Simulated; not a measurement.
# Al2WHO8, a composed functional: a self-consistent calculation at fixed positions

Program: an electronic-structure code (development build), plane waves with its own PAW datasets. The cell is a crystal's, with a point defect. It was generated, and needn't be a real material.

## Input

Lengths are in Å, energies in eV and positions fractional. Keys for the starting density, mixing and convergence are left out.

```yaml
crystal:
  lattice:
    - [4.380482, 2.751692, 0.006774]
    - [4.375837, -2.744308, 0.011102]
    - [0.16625, 0.00359, -4.380376]
  atoms:
    - { symbol: Al, position: [0.258336, 0.262783, 0.518463] }
    - { symbol: Al, position: [0.753729, 0.74328, 0.49592] }
    - { symbol: W, position: [0.744965, 0.267978, 0.000716] }
    - { symbol: H, position: [0.224995, 0.780203, 0.992982] }
    - { symbol: O, position: [0.367526, 0.889575, 0.686451] }
    - { symbol: O, position: [0.087349, 0.61745, 0.309206] }
    - { symbol: O, position: [0.612491, 0.074429, 0.286922] }
    - { symbol: O, position: [0.918411, 0.390319, 0.685601] }
    - { symbol: O, position: [0.108633, 0.104298, 0.210899] }
    - { symbol: O, position: [0.879571, 0.869856, 0.76441] }
    - { symbol: O, position: [0.425095, 0.398622, 0.809874] }
    - { symbol: O, position: [0.582248, 0.634285, 0.207892] }
kpoints:
  mp_grid: { grid: [4, 4, 4], shift: [0.5, 0.5, 0.5] }
magnetization:
  spin_polarized: false
scf:
  occupations: { method: fermi_dirac, width: 0.11 }
  lower_state_search: "off"
hamiltonian:
  pseudopotentials: { kind: paw }
  xc: { exchange: { pbe: 0.59, slater: 0.41 }, correlation: lyp }
basis:
  ecutwfc: 420
```

## Result

- Free energy: -15769.9475 eV per cell, -1314.1623 eV per atom (its zero depends on the PAW datasets)
- Energy extrapolated to zero smearing: -15769.7866 eV per cell
- Valence electrons: 69
- k-points at the start of the run: 32
- Spin: not polarised

Electrons near each atom are the smooth valence density's integral over a sphere (radii in Å: Al 1.40, W 1.40, H 0.66, O 0.95). The spheres may overlap, only waves up to 11 Å⁻¹ are summed, and the values aren't ionic charges.

| Atom | Electrons |
|---|---|
| Al 1 | 4.28 |
| Al 2 | 5.63 |
| W 3 | 13.83 |
| H 4 | 0.33 |
| O 5 | 5.52 |
| O 6 | 5.62 |
| O 7 | 5.88 |
| O 8 | 5.96 |
| O 9 | 5.63 |
| O 10 | 5.65 |
| O 11 | 5.88 |
| O 12 | 5.69 |

Long-wave Fourier components of the smooth valence density, as its integral over the cell times exp(-iG·r), in electrons:

| h k l | d, Å | Re | Im |
|---|---|---|---|
| 1 0 0 | 4.658 | -0.04 | 9.35 |
| 0 1 0 | 4.651 | -0.37 | -6.65 |
| 0 0 1 | 4.381 | 5.64 | -0.31 |
| 1 1 0 | 4.375 | 6.77 | -1.20 |
| 1 0 1 | 3.224 | -2.58 | 7.68 |
| 0 1 1 | 3.217 | -0.64 | -10.1 |
| 0 1 -1 | 3.161 | -2.10 | -6.35 |
| 1 0 -1 | 3.159 | -2.65 | 6.39 |
| 1 1 1 | 3.153 | 11.3 | 0.96 |
| 1 1 -1 | 3.042 | 12.0 | -1.17 |
| 1 -1 0 | 2.748 | -6.13 | -0.44 |
| 2 1 0 | 2.578 | -5.39 | 3.45 |
| 1 2 0 | 2.575 | -2.89 | -6.05 |
| 1 -1 1 | 2.329 | 4.68 | -0.61 |

This state isn't known to be the ground state.
